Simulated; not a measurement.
# F4P2N2Al, PBE: a self-consistent calculation at fixed positions

Program: an electronic-structure code (development build), plane waves with its own PAW datasets. The cell is a crystal's, with a point defect. It was generated, and needn't be a real material.

## Input

Lengths are in Å, energies in eV and positions fractional. Keys for the starting density, mixing and convergence are left out.

```yaml
crystal:
  lattice:
    - [4.285539, 2.662295, -0.204544]
    - [4.322115, -2.721375, -0.162713]
    - [0.205393, 0.037788, -5.122006]
  atoms:
    - { symbol: F, position: [0.420575, 0.832835, 0.927443] }
    - { symbol: F, position: [0.58285, 0.170977, 0.437258] }
    - { symbol: F, position: [0.180674, 0.565374, 0.93235] }
    - { symbol: F, position: [0.819799, 0.43144, 0.436646] }
    - { symbol: P, position: [0.134019, 0.857806, 0.002596] }
    - { symbol: P, position: [0.870077, 0.121026, 0.508769] }
    - { symbol: "N", position: [0.913158, 0.079134, 0.80176] }
    - { symbol: "N", position: [0.077459, 0.926964, 0.29141] }
    - { symbol: Al, position: [0.642404, 0.818024, 0.235781] }
kpoints:
  mp_grid: { grid: [4, 4, 4], shift: [0.5, 0.5, 0.5] }
magnetization:
  spin_polarized: false
scf:
  occupations: { method: fermi_dirac }
  lower_state_search: "off"
hamiltonian:
  pseudopotentials: { kind: paw }
  xc: pbe
basis:
  ecutwfc: 420
```

## Result

- Free energy: -6043.9526 eV per cell, -671.5503 eV per atom (its zero depends on the PAW datasets)
- Energy extrapolated to zero smearing: -6043.9162 eV per cell
- Valence electrons: 51
- k-points at the start of the run: 32
- Spin: not polarised

Electrons near each atom are the smooth valence density's integral over a sphere (radii in Å: F 0.96, P 1.39, N 1.02, Al 1.40). The spheres may overlap, only waves up to 11 Å⁻¹ are summed, and the values aren't ionic charges.

| Atom | Electrons |
|---|---|
| F 1 | 7.01 |
| F 2 | 7.00 |
| F 3 | 6.92 |
| F 4 | 6.93 |
| P 5 | 11.05 |
| P 6 | 10.73 |
| N 7 | 5.49 |
| N 8 | 5.59 |
| Al 9 | 2.39 |

Long-wave Fourier components of the smooth valence density, as its integral over the cell times exp(-iG·r), in electrons:

| h k l | d, Å | Re | Im |
|---|---|---|---|
| 0 0 1 | 5.108 | 0.23 | -1.06 |
| 0 1 0 | 4.591 | 7.07 | 1.34 |
| 1 0 0 | 4.531 | 5.18 | 1.47 |
| 1 1 0 | 4.293 | 12.4 | 0.14 |
| 1 0 1 | 3.490 | 3.57 | -16.2 |
| 0 1 1 | 3.468 | -1.57 | 15.0 |
| 1 1 1 | 3.429 | -0.53 | 0.99 |
| 0 1 -1 | 3.364 | 1.72 | 15.5 |
| 1 0 -1 | 3.297 | -2.98 | -15.8 |
| 1 1 -1 | 3.160 | 0.11 | -0.12 |
| 1 -1 0 | 2.691 | -12.7 | 0.59 |
| 0 0 2 | 2.554 | 9.94 | 17.6 |
| 1 2 0 | 2.542 | 11.5 | -0.52 |
| 2 1 0 | 2.512 | 10.5 | 0.37 |

This state isn't known to be the ground state.
